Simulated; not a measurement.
# P2Rh2GdLa, a composed functional: a self-consistent calculation at fixed positions

Program: an electronic-structure code (development build), plane waves with its own PAW datasets. The cell is a crystal's, with a point defect. It was generated, and needn't be a real material.

## Input

Lengths are in Å, energies in eV and positions fractional. Keys for the starting density, mixing and convergence are left out.

```yaml
crystal:
  lattice:
    - [0.003598, 3.874743, -0.076467]
    - [4.011717, 0.003598, 0.074505]
    - [1.874645, 2.075687, -7.197724]
  atoms:
    - { symbol: P, position: [0.00391, 0.008109, 0.997851] }
    - { symbol: P, position: [0.764653, 0.259537, 0.492156] }
    - { symbol: Rh, position: [0.155059, 0.154627, 0.680617] }
    - { symbol: Rh, position: [0.899609, 0.434755, 0.177614] }
    - { symbol: Gd, position: [0.578467, 0.582058, 0.847949] }
    - { symbol: La, position: [0.31671, 0.823636, 0.345118] }
kpoints:
  mp_grid: { grid: [5, 5, 3], shift: [0.5, 0.5, 0.5] }
magnetization:
  spin_polarized: false
scf:
  occupations: { method: methfessel_paxton, width: 0.089 }
  lower_state_search: "off"
hamiltonian:
  pseudopotentials: { kind: paw }
  xc:
    exchange: { pbe: { weight: 1.0, kappa: 0.484, mu: 0.1994 } }
    correlation: pbesol
basis:
  ecutwfc: 420
```

## Result

- Free energy: -29821.0133 eV per cell, -4970.1689 eV per atom (its zero depends on the PAW datasets)
- Energy extrapolated to zero smearing: -29821.0156 eV per cell
- Valence electrons: 73
- k-points at the start of the run: 38
- Spin: not polarised

Electrons near each atom are the smooth valence density's integral over a sphere (radii in Å: P 1.39, Rh 1.40, Gd 1.40, La 1.40). The spheres may overlap, only waves up to 11 Å⁻¹ are summed, and the values aren't ionic charges.

| Atom | Electrons |
|---|---|
| P 1 | 4.98 |
| P 2 | 5.06 |
| Rh 3 | 16.60 |
| Rh 4 | 16.65 |
| Gd 5 | 15.91 |
| La 6 | 8.38 |

Long-wave Fourier components of the smooth valence density, as its integral over the cell times exp(-iG·r), in electrons:

| h k l | d, Å | Re | Im |
|---|---|---|---|
| 0 0 1 | 7.189 | 4.48 | 5.64 |
| 0 1 0 | 3.900 | -10.4 | -7.11 |
| 0 1 1 | 3.826 | -9.01 | 11.4 |
| 1 0 1 | 3.776 | 6.03 | 1.46 |
| 1 0 0 | 3.704 | 6.83 | 0.38 |
| 0 0 2 | 3.595 | -16.4 | -2.36 |
| 0 1 -1 | 3.133 | -14.7 | -0.85 |
| 1 0 2 | 3.071 | -6.84 | -18.7 |
| 0 1 2 | 3.021 | -12.1 | -0.38 |
| 1 0 -1 | 2.957 | -8.29 | 18.0 |
| 1 1 1 | 2.790 | 6.33 | 0.61 |
| 1 -1 0 | 2.781 | 6.55 | -2.07 |
| 1 -1 1 | 2.642 | -0.49 | 26.6 |
| 1 1 2 | 2.603 | 1.71 | 26.7 |

This state isn't known to be the ground state.
